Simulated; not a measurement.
# Pt4Ho2, r2SCAN: a self-consistent calculation at fixed positions

Program: an electronic-structure code (development build), plane waves with its own PAW datasets. The cell matches entry 1537883 of the Crystallography Open Database, at 0.999 times its volume per atom.

## Input

Lengths are in Å, energies in eV and positions fractional. Keys for the starting density, mixing and convergence are left out.

```yaml
crystal:
  lattice:
    - [0.0, 3.79113908, 3.79113908]
    - [3.79113908, 0.0, 3.79113908]
    - [3.79113908, 3.79113908, 0.0]
  atoms:
    - { symbol: Pt, position: [0.625, 0.625, 0.625] }
    - { symbol: Pt, position: [0.125, 0.625, 0.625] }
    - { symbol: Pt, position: [0.625, 0.625, 0.125] }
    - { symbol: Pt, position: [0.625, 0.125, 0.625] }
    - { symbol: Ho, position: [0.0, 0.0, 0.0] }
    - { symbol: Ho, position: [0.25, 0.25, 0.25] }
kpoints:
  mp_grid: { grid: [4, 4, 4], shift: [0.0, 0.0, 0.0] }
magnetization:
  spin_polarized: false
scf:
  occupations: { method: gaussian, width: 0.0655 }
  lower_state_search: standard
hamiltonian:
  pseudopotentials: { kind: paw }
  xc: r2scan
basis:
  ecutwfc: 500
```

## Result

- Free energy: -72809.6257 eV per cell, -12134.9376 eV per atom (its zero depends on the PAW datasets)
- Energy extrapolated to zero smearing: -72809.5656 eV per cell
- Valence electrons: 114
- k-points at the start of the run: 36 (the crystal's symmetry wasn't imposed)
- Spin: not polarised

Electrons near each atom are the smooth valence density's integral over a sphere (radii in Å: Pt 1.40, Ho 1.40). The spheres may overlap, only waves up to 11 Å⁻¹ are summed, and the values aren't ionic charges.

| Atom | Electrons |
|---|---|
| Pt 1 | 17.23 |
| Pt 2 | 17.23 |
| Pt 3 | 17.23 |
| Pt 4 | 17.23 |
| Ho 5 | 18.96 |
| Ho 6 | 18.96 |

Long-wave Fourier components of the smooth valence density, as its integral over the cell times exp(-iG·r), in electrons:

| h k l | d, Å | Re | Im |
|---|---|---|---|
| 0 0 1 | 4.378 | -3.34 | 3.34 |
| 0 1 0 | 4.378 | -3.35 | 3.35 |
| 1 0 0 | 4.378 | -3.34 | 3.34 |
| 1 1 1 | 4.378 | -3.34 | -3.34 |
| 0 1 -1 | 2.681 | 24.8 | 0.00 |
| 1 0 -1 | 2.681 | 24.8 | 0.00 |
| 1 1 2 | 2.681 | 24.8 | 0.00 |
| 1 2 1 | 2.681 | 24.8 | 0.00 |
| 1 -1 0 | 2.681 | 24.8 | 0.00 |
| 2 1 1 | 2.681 | 24.8 | 0.00 |
| 0 1 2 | 2.286 | 22.1 | 22.1 |
| 0 2 1 | 2.286 | 22.1 | 22.1 |
| 1 0 2 | 2.286 | 22.1 | 22.1 |
| 1 1 -1 | 2.286 | 22.1 | -22.1 |

This state isn't known to be the ground state.
